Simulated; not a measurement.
# Ta2O6Si2, B3LYP: a self-consistent calculation at fixed positions

Program: an electronic-structure code (development build), plane waves with its own PAW datasets. The cell is a known structure type with other elements put in, at an estimated volume. It was generated, and needn't be a real material.

## Input

Lengths are in Å, energies in eV and positions fractional. Keys for the starting density, mixing and convergence are left out.

```yaml
crystal:
  lattice:
    - [5.389446, 0.0, 0.0]
    - [-2.694723, 4.667402, 0.0]
    - [0.0, -3.111598, 4.457298]
  atoms:
    - { symbol: Ta, position: [0.0, 0.0, 0.0] }
    - { symbol: Ta, position: [0.5, 0.0, 0.5] }
    - { symbol: O, position: [0.8108, 0.5117, 0.753] }
    - { symbol: O, position: [0.2413, 0.0521, 0.753] }
    - { symbol: O, position: [0.7009, 0.9422, 0.753] }
    - { symbol: O, position: [0.7413, 0.9422, 0.253] }
    - { symbol: O, position: [0.2009, 0.5117, 0.253] }
    - { symbol: O, position: [0.3108, 0.0521, 0.253] }
    - { symbol: Si, position: [0.2492, 0.4984, 0.7476] }
    - { symbol: Si, position: [0.7492, 0.4984, 0.2476] }
kpoints:
  mp_grid: { grid: [2, 3, 2], shift: [0, 0, 0] }
magnetization:
  spin_polarized: false
scf:
  occupations: { method: fermi_dirac }
hamiltonian:
  pseudopotentials: { kind: paw }
  xc: b3lyp
basis:
  ecutwfc: 420
```

## Result

The hybrid ran on the mesh above. Its free energy and density were then corrected to a 4×5×4 mesh, by adding the change that a BLYP run showed between the two meshes.

- Free energy: -24585.5382 eV per cell, -2458.5538 eV per atom (its zero depends on the PAW datasets)
- Valence electrons: 70
- k-points at the start of the run: 8
- Spin: not polarised

Electrons near each atom are the smooth valence density's integral over a sphere (radii in Å: Ta 1.40, O 0.95, Si 1.40). The spheres may overlap, only waves up to 11 Å⁻¹ are summed, and the values aren't ionic charges.

| Atom | Electrons |
|---|---|
| Ta 1 | 12.42 |
| Ta 2 | 12.42 |
| O 3 | 5.88 |
| O 4 | 5.88 |
| O 5 | 5.88 |
| O 6 | 5.88 |
| O 7 | 5.88 |
| O 8 | 5.88 |
| Si 9 | 2.68 |
| Si 10 | 2.68 |

Long-wave Fourier components of the smooth valence density, as its integral over the cell times exp(-iG·r), in electrons:

| h k l | d, Å | Re | Im |
|---|---|---|---|
| 1 0 -1 | 3.827 | 22.0 | -1.06 |
| 1 -1 1 | 3.827 | 22.0 | 1.06 |
| 0 1 0 | 3.827 | 21.9 | 1.06 |
| 0 1 -2 | 2.718 | 5.37 | -1.25 |
| 1 0 1 | 2.718 | 5.32 | 1.25 |
| 1 -1 -1 | 2.718 | 5.39 | -1.25 |
| 1 1 -1 | 2.695 | 3.48 | 0.00 |
| 1 -2 1 | 2.695 | 3.52 | 0.00 |
| 2 -1 0 | 2.695 | 3.46 | 0.00 |
| 2 -1 1 | 2.306 | 9.60 | -0.19 |
| 2 -1 -1 | 2.306 | -9.60 | -0.19 |
| 1 1 0 | 2.306 | -9.59 | 0.19 |
| 1 1 -2 | 2.306 | 9.59 | 0.19 |
| 1 -2 0 | 2.306 | 9.58 | 0.19 |

This state isn't known to be the ground state.
